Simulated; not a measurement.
# Sn2Er2Au2, r2SCAN: a self-consistent calculation at fixed positions

Program: an electronic-structure code (development build), plane waves with its own PAW datasets. The cell matches entry 1510129 of the Crystallography Open Database, at 0.977 times its volume per atom.

## Input

Lengths are in Å, energies in eV and positions fractional. Keys for the starting density, mixing and convergence are left out.

```yaml
crystal:
  lattice:
    - [0.0, 3.27738171, 3.27738171]
    - [6.55476342, 0.0, 6.55476342]
    - [3.27738171, 3.27738171, 0.0]
  atoms:
    - { symbol: Sn, position: [0.0, 0.0, 0.0], spin: 0.0 }
    - { symbol: Sn, position: [0.0, 0.5, 0.0], spin: 0.0 }
    - { symbol: Er, position: [0.5, 0.25, 0.5], spin: 3.0 }
    - { symbol: Er, position: [0.5, 0.75, 0.5], spin: -3.0 }
    - { symbol: Au, position: [0.25, 0.125, 0.25], spin: 0.0 }
    - { symbol: Au, position: [0.25, 0.625, 0.25], spin: 0.0 }
kpoints:
  mp_grid: { grid: [5, 3, 5], shift: [0.5, 0.0, 0.5] }
magnetization:
  spin_polarized: true
scf:
  occupations: { method: fermi_dirac, width: 0.1356 }
hamiltonian:
  pseudopotentials: { kind: paw }
  xc: r2scan
basis:
  ecutwfc: 500
```

## Result

- Free energy: -62609.0138 eV per cell, -10434.8356 eV per atom (its zero depends on the PAW datasets)
- Energy extrapolated to zero smearing: -62608.9323 eV per cell
- Valence electrons: 110
- k-points at the start of the run: 38 (the crystal's symmetry wasn't imposed)
- Spin: collinear
- Total spin moment of the cell: about 0.0 μB

Electrons near each atom are the smooth valence density's integral over a sphere (radii in Å: Sn 1.40, Er 1.40, Au 1.40). The spheres may overlap, only waves up to 11 Å⁻¹ are summed, and the values aren't ionic charges. The spin moments are the program's own, from other spheres that don't overlap.

| Atom | Electrons | Spin moment, μB |
|---|---|---|
| Sn 1 | 12.37 | 0.00 |
| Sn 2 | 12.37 | 0.00 |
| Er 3 | 19.90 | 2.91 |
| Er 4 | 19.90 | -2.91 |
| Au 5 | 18.14 | 0.00 |
| Au 6 | 18.14 | 0.00 |

Long-wave Fourier components of the smooth valence density, as its integral over the cell times exp(-iG·r), in electrons:

| h k l | d, Å | Re | Im |
|---|---|---|---|
| 0 2 0 | 3.784 | -13.3 | -27.9 |
| 1 0 0 | 3.784 | -13.3 | -27.9 |
| 0 0 1 | 3.784 | -13.3 | -27.9 |
| 1 2 1 | 3.784 | -13.3 | 27.9 |
| 0 2 1 | 3.277 | 22.7 | 0.00 |
| 1 0 1 | 3.277 | 22.7 | 0.00 |
| 1 2 0 | 3.277 | 22.7 | 0.00 |
| 0 2 -1 | 2.317 | 53.5 | 0.00 |
| 1 0 -1 | 2.317 | 53.5 | 0.00 |
| 1 4 1 | 2.317 | 53.5 | 0.00 |
| 1 -2 0 | 2.317 | 53.5 | 0.00 |
| 2 2 1 | 2.317 | 53.5 | 0.00 |
| 1 2 2 | 2.317 | 53.5 | 0.00 |
| 1 -2 1 | 1.976 | -9.79 | -13.5 |

This state isn't known to be the ground state. An open f shell has many self-consistent states, and a run often ends in a higher one.
